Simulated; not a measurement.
# H2Nd2Zr2, PBE: a self-consistent calculation at fixed positions

Program: an electronic-structure code (development build), plane waves with its own PAW datasets. The cell is a known structure type with other elements put in, at an estimated volume. It was generated, and needn't be a real material.

## Input

Lengths are in Å, energies in eV and positions fractional. Keys for the starting density, mixing and convergence are left out.

```yaml
crystal:
  lattice:
    - [3.95152538, 0.0, 0.0]
    - [1.97576269, -6.0516896, 0.0]
    - [0.0, 0.0, -4.76835362]
  symmetry: { detect: false, time_reversal: true }
  atoms:
    - { symbol: H, position: [0.2152, 0.5696, 0.75] }
    - { symbol: H, position: [0.7848, 0.4304, 0.25] }
    - { symbol: Nd, position: [0.571, 0.858, 0.75], spin: 3.0 }
    - { symbol: Nd, position: [0.429, 0.142, 0.25], spin: 3.0 }
    - { symbol: Zr, position: [0.86, 0.28, 0.75] }
    - { symbol: Zr, position: [0.14, 0.72, 0.25] }
kpoints:
  mp_grid: { grid: [5, 3, 4], shift: [0.5, 0.0, 0.0] }
magnetization:
  spin_polarized: true
scf:
  occupations: { method: fermi_dirac }
  lower_state_search: standard
hamiltonian:
  pseudopotentials: { kind: paw }
  xc: pbe
total_charge: 2
basis:
  ecutwfc: 420
```

## Result

- Free energy: -23085.7045 eV per cell, -3847.6174 eV per atom (its zero depends on the PAW datasets)
- Energy extrapolated to zero smearing: -23085.4949 eV per cell
- Valence electrons: 52
- k-points at the start of the run: 31
- Spin: collinear
- Total spin moment of the cell: about 8.4 μB

Electrons near each atom are the smooth valence density's integral over a sphere (radii in Å: H 0.66, Nd 1.40, Zr 1.40). The spheres may overlap, only waves up to 11 Å⁻¹ are summed, and the values aren't ionic charges. The spin moments are the program's own, from other spheres that don't overlap.

| Atom | Electrons | Spin moment, μB |
|---|---|---|
| H 1 | 0.55 | 0.01 |
| H 2 | 0.55 | 0.01 |
| Nd 3 | 11.64 | 3.18 |
| Nd 4 | 11.64 | 3.18 |
| Zr 5 | 9.69 | 0.30 |
| Zr 6 | 9.69 | 0.30 |

Long-wave Fourier components of the smooth valence density, as its integral over the cell times exp(-iG·r), in electrons:

| h k l | d, Å | Re | Im |
|---|---|---|---|
| 0 1 0 | 6.052 | 9.07 | 0.00 |
| 1 0 0 | 3.756 | -5.42 | 0.01 |
| 1 1 0 | 3.756 | -5.42 | 0.01 |
| 0 1 1 | 3.745 | 0.79 | 0.00 |
| 0 1 -1 | 3.745 | -0.79 | 0.00 |
| 0 2 0 | 3.026 | -12.8 | 0.00 |
| 1 0 1 | 2.951 | -12.9 | 0.00 |
| 1 0 -1 | 2.951 | 12.9 | -0.01 |
| 1 1 1 | 2.951 | 12.9 | -0.01 |
| 1 1 -1 | 2.951 | -12.9 | 0.00 |
| 1 2 0 | 2.823 | -13.0 | 0.00 |
| 1 -1 0 | 2.823 | -13.0 | 0.00 |
| 0 2 1 | 2.555 | -12.7 | 0.00 |
| 0 2 -1 | 2.555 | 12.7 | 0.00 |

This state isn't known to be the ground state. An open f shell has many self-consistent states, and a run often ends in a higher one.
